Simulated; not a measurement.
# Rb2F6Sb, a composed functional: a self-consistent calculation at fixed positions

Program: an electronic-structure code (development build), plane waves with its own PAW datasets. The cell is a known structure type with other elements put in, at an estimated volume, with no exact symmetry. It was generated, and needn't be a real material.

## Input

Lengths are in Å, energies in eV and positions fractional. Keys for the starting density, mixing and convergence are left out.

```yaml
crystal:
  lattice:
    - [5.91806288, 0.08620002, -0.09067266]
    - [-2.88438055, 5.10978287, 0.07713899]
    - [-0.07462615, 0.03022323, 4.80104885]
  atoms:
    - { symbol: Rb, position: [0.321503, 0.661351, 0.693147] }
    - { symbol: Rb, position: [0.670759, 0.34544, 0.310355] }
    - { symbol: F, position: [0.136857, 0.850066, 0.212229] }
    - { symbol: F, position: [0.140503, 0.301347, 0.206807] }
    - { symbol: F, position: [0.73338, 0.859419, 0.221434] }
    - { symbol: F, position: [0.847337, 0.144434, 0.79989] }
    - { symbol: F, position: [0.29187, 0.132426, 0.767704] }
    - { symbol: F, position: [0.863614, 0.702892, 0.794124] }
    - { symbol: Sb, position: [0.986403, 0.010413, 0.008521] }
kpoints:
  mp_grid: { grid: [4, 4, 4], shift: [0.0, 0.5, 0.5] }
magnetization:
  spin_polarized: false
scf:
  occupations: { method: gaussian, width: 0.0207 }
  lower_state_search: "off"
hamiltonian:
  pseudopotentials: { kind: paw }
  xc:
    exchange: { pbe: { weight: 1.0, kappa: 0.677, mu: 0.2537 } }
    correlation: pbe
basis:
  ecutwfc: 420
```

## Result

- Free energy: -17940.6823 eV per cell, -1993.4091 eV per atom (its zero depends on the PAW datasets)
- Energy extrapolated to zero smearing: -17940.6822 eV per cell
- Valence electrons: 75
- k-points at the start of the run: 32
- Spin: not polarised

Electrons near each atom are the smooth valence density's integral over a sphere (radii in Å: Rb 1.40, F 0.96, Sb 1.40). The spheres may overlap, only waves up to 11 Å⁻¹ are summed, and the values aren't ionic charges.

| Atom | Electrons |
|---|---|
| Rb 1 | 7.47 |
| Rb 2 | 7.47 |
| F 3 | 6.82 |
| F 4 | 6.84 |
| F 5 | 6.93 |
| F 6 | 6.93 |
| F 7 | 6.74 |
| F 8 | 6.78 |
| Sb 9 | 16.01 |

Long-wave Fourier components of the smooth valence density, as its integral over the cell times exp(-iG·r), in electrons:

| h k l | d, Å | Re | Im |
|---|---|---|---|
| 1 0 0 | 5.195 | 19.8 | 1.24 |
| 0 1 0 | 5.151 | 17.0 | -0.21 |
| 1 -1 0 | 5.065 | 16.7 | 0.35 |
| 0 0 1 | 4.799 | 15.7 | -0.55 |
| 1 0 -1 | 3.562 | 12.9 | 3.33 |
| 1 -1 -1 | 3.543 | 13.6 | 4.26 |
| 0 1 1 | 3.534 | 13.0 | -0.41 |
| 1 0 1 | 3.489 | 17.0 | -0.07 |
| 0 1 -1 | 3.489 | 14.3 | -0.66 |
| 1 -1 1 | 3.428 | 13.0 | 0.10 |
| 1 1 0 | 3.008 | 8.37 | 1.69 |
| 2 -1 0 | 2.957 | 7.89 | 3.37 |
| 1 -2 0 | 2.933 | 6.63 | 0.67 |
| 2 0 0 | 2.598 | -9.72 | 2.42 |

This state isn't known to be the ground state.
